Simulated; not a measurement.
# ReO2Cu, PBE: a self-consistent calculation at fixed positions

Program: an electronic-structure code (development build), plane waves with its own PAW datasets. The cell is a known structure type with other elements put in, at an estimated volume. It was generated, and needn't be a real material.

## Input

Lengths are in Å, energies in eV and positions fractional. Keys for the starting density, mixing and convergence are left out.

```yaml
crystal:
  lattice:
    - [3.01217032, 0.0, 0.0]
    - [-1.50608516, 2.60861766, 0.0]
    - [0.0, -1.73907515, 5.30300065]
  atoms:
    - { symbol: Re, position: [0.5, 0.0, 0.5], spin: 2, spin_axis: [1.0, 0.0, 0.0] }
    - { symbol: O, position: [0.1061, 0.2122, 0.3183] }
    - { symbol: O, position: [0.8939, 0.7878, 0.6817] }
    - { symbol: Cu, position: [0.0, 0.0, 0.0], spin: 1, spin_axis: [1.0, 0.0, 0.0] }
kpoints:
  mp_grid: { grid: [7, 7, 4], shift: [0.0, 0.5, 0.5] }
magnetization:
  noncollinear: true
  spin_orbit: false
  spin_spiral: { q: [0.2, 0.0, 0.0] }
scf:
  occupations: { method: cold, width: 0.11 }
hamiltonian:
  pseudopotentials: { kind: paw }
  xc: pbe
basis:
  ecutwfc: 420
```

## Result

- Free energy: -18623.4647 eV per cell, -4655.8662 eV per atom (its zero depends on the PAW datasets)
- Energy extrapolated to zero smearing: -18623.4661 eV per cell
- Valence electrons: 46
- k-points at the start of the run: 98
- Spin: spinor wavefunctions

Electrons near each atom are the smooth valence density's integral over a sphere (radii in Å: Re 1.40, O 0.95, Cu 1.40). The spheres may overlap, only waves up to 11 Å⁻¹ are summed, and the values aren't ionic charges. The spin moments are the program's own, under a smooth weight round each atom that overlaps its neighbours', so an atom can show some of a neighbour's spin and they needn't add up to the total. Each is in the spiral's frame at its atom.

| Atom | Electrons | Spin moment (x, y, z), μB |
|---|---|---|
| Re 1 | 14.66 | 1.11, 0.00, 0.00 |
| O 2 | 6.02 | 0.27, 0.03, 0.00 |
| O 3 | 6.02 | 0.27, -0.03, 0.00 |
| Cu 4 | 19.93 | 0.04, 0.00, 0.00 |

Long-wave Fourier components of the smooth valence density, as its integral over the cell times exp(-iG·r), in electrons:

| h k l | d, Å | Re | Im |
|---|---|---|---|
| 0 0 1 | 5.303 | 0.66 | 0.00 |
| 0 0 2 | 2.651 | 15.6 | 0.00 |
| 0 1 -1 | 2.574 | 12.7 | 0.00 |
| 1 0 0 | 2.574 | 12.7 | 0.00 |
| 1 -1 0 | 2.574 | 12.7 | 0.00 |
| 0 1 0 | 2.479 | 21.6 | 0.00 |
| 1 0 -1 | 2.479 | 21.6 | 0.00 |
| 1 -1 1 | 2.479 | 21.6 | 0.00 |
| 0 1 -2 | 2.181 | 11.5 | 0.00 |
| 1 0 1 | 2.181 | 11.5 | 0.00 |
| 1 -1 -1 | 2.181 | 11.5 | 0.00 |
| 0 1 1 | 2.017 | 0.79 | 0.00 |
| 1 0 -2 | 2.017 | 0.77 | 0.00 |
| 1 -1 2 | 2.017 | 0.79 | 0.00 |

This state isn't known to be the ground state.
